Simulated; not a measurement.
# Ge2Au2Y2, PBEsol: a self-consistent calculation at fixed positions

Program: an electronic-structure code (development build), plane waves with its own PAW datasets. The cell is strained, with displaced atoms. It was generated, and needn't be a real material.

## Input

Lengths are in Å, energies in eV and positions fractional. Keys for the starting density, mixing and convergence are left out.

```yaml
crystal:
  lattice:
    - [2.218087, 3.823687, -0.007111]
    - [-2.206576, 3.81704, 0.001133]
    - [-0.013662, -0.00572, 7.263442]
  atoms:
    - { symbol: Ge, position: [0.316234, 0.369114, 0.821113] }
    - { symbol: Ge, position: [0.678537, 0.650556, 0.315283] }
    - { symbol: Au, position: [0.297248, 0.337417, 0.239486] }
    - { symbol: Au, position: [0.665842, 0.704482, 0.748854] }
    - { symbol: "Y", position: [0.998771, 0.937955, 0.063698] }
    - { symbol: "Y", position: [0.981191, 0.9676, 0.541703] }
kpoints:
  mp_grid: { grid: [5, 5, 3], shift: [0.5, 0.0, 0.5] }
magnetization:
  spin_polarized: false
scf:
  occupations: { method: fermi_dirac, width: 0.1174 }
  lower_state_search: "off"
hamiltonian:
  pseudopotentials: { kind: paw }
  xc: pbesol
basis:
  ecutwfc: 420
```

## Result

- Free energy: -42115.9066 eV per cell, -7019.3178 eV per atom (its zero depends on the PAW datasets)
- Energy extrapolated to zero smearing: -42115.8772 eV per cell
- Valence electrons: 88
- k-points at the start of the run: 38
- Spin: not polarised

Electrons near each atom are the smooth valence density's integral over a sphere (radii in Å: Ge 1.40, Au 1.40, Y 1.40). The spheres may overlap, only waves up to 11 Å⁻¹ are summed, and the values aren't ionic charges.

| Atom | Electrons |
|---|---|
| Ge 1 | 13.11 |
| Ge 2 | 13.18 |
| Au 3 | 18.12 |
| Au 4 | 18.07 |
| Y 5 | 9.02 |
| Y 6 | 8.94 |

Long-wave Fourier components of the smooth valence density, as the integral over the cell of the density times exp(-iG·r), in electrons:

| h k l | d, Å | Re | Im |
|---|---|---|---|
| 0 0 1 | 7.263 | 1.04 | -1.38 |
| 1 0 0 | 3.834 | -7.02 | -0.59 |
| 0 1 0 | 3.824 | -12.4 | 6.31 |
| 1 1 0 | 3.820 | -15.9 | 5.47 |
| 0 0 2 | 3.632 | -30.9 | 6.35 |
| 1 0 -1 | 3.396 | 6.15 | -6.19 |
| 0 1 1 | 3.387 | -9.89 | -4.87 |
| 1 0 1 | 3.385 | -6.97 | -12.6 |
| 1 1 -1 | 3.383 | -3.18 | 8.96 |
| 0 1 -1 | 3.380 | 6.62 | -8.17 |
| 1 1 1 | 3.379 | 1.85 | 8.60 |
| 1 0 -2 | 2.642 | 20.4 | 11.6 |
| 0 1 2 | 2.637 | 22.6 | -13.0 |
| 1 1 -2 | 2.634 | 23.1 | 12.4 |

This state isn't known to be the ground state.
